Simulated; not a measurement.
# Ge4As, a composed functional: a self-consistent calculation at fixed positions

Program: an electronic-structure code (development build), plane waves with its own PAW datasets. The cell is a known structure type with other elements put in, at an estimated volume. It was generated, and needn't be a real material.

## Input

Lengths are in Å, energies in eV and positions fractional. Keys for the starting density, mixing and convergence are left out.

```yaml
crystal:
  lattice:
    - [0.0, 4.294505, 0.0]
    - [4.294505, 0.0, 0.0]
    - [2.147253, 2.147253, -5.090307]
  atoms:
    - { symbol: Ge, position: [0.75, 0.25, 0.5] }
    - { symbol: Ge, position: [0.25, 0.75, 0.5] }
    - { symbol: Ge, position: [0.377, 0.377, 0.246] }
    - { symbol: Ge, position: [0.623, 0.623, 0.754] }
    - { symbol: As, position: [0.0, 0.0, 0.0] }
kpoints:
  mp_grid: { grid: [5, 5, 4], shift: [0.0, 0.0, 0.0] }
magnetization:
  spin_polarized: false
scf:
  occupations: { method: fermi_dirac, width: 0.0778 }
  lower_state_search: "off"
hamiltonian:
  pseudopotentials: { kind: paw }
  xc: { exchange: { rpw86: 0.85, pbe: 0.15 }, correlation: lyp }
basis:
  ecutwfc: 420
```

## Result

- Free energy: -22166.4606 eV per cell, -4433.2921 eV per atom (its zero depends on the PAW datasets)
- Energy extrapolated to zero smearing: -22166.4292 eV per cell
- Valence electrons: 71
- k-points at the start of the run: 33
- Spin: not polarised

Electrons near each atom are the smooth valence density's integral over a sphere (radii in Å: Ge 1.40, As 1.40). The spheres may overlap, only waves up to 11 Å⁻¹ are summed, and the values aren't ionic charges.

| Atom | Electrons |
|---|---|
| Ge 1 | 13.13 |
| Ge 2 | 13.13 |
| Ge 3 | 13.21 |
| Ge 4 | 13.21 |
| As 5 | 13.81 |

Long-wave Fourier components of the smooth valence density, as its integral over the cell times exp(-iG·r), in electrons:

| h k l | d, Å | Re | Im |
|---|---|---|---|
| 0 0 1 | 5.090 | -10.6 | 0.00 |
| 0 1 0 | 3.957 | -4.12 | 0.00 |
| 0 1 1 | 3.957 | -4.13 | 0.00 |
| 1 0 0 | 3.957 | -4.12 | 0.00 |
| 1 0 1 | 3.957 | -4.13 | 0.00 |
| 1 1 1 | 3.037 | 10.2 | 0.00 |
| 1 -1 0 | 3.037 | 10.2 | 0.00 |
| 0 1 2 | 2.663 | 21.5 | 0.00 |
| 0 1 -1 | 2.663 | 21.5 | 0.00 |
| 1 0 2 | 2.663 | 21.5 | 0.00 |
| 1 0 -1 | 2.663 | 21.5 | 0.00 |
| 1 1 0 | 2.608 | 27.3 | 0.00 |
| 1 1 2 | 2.608 | 27.3 | 0.00 |
| 1 -1 1 | 2.608 | 27.3 | 0.00 |

This state isn't known to be the ground state.
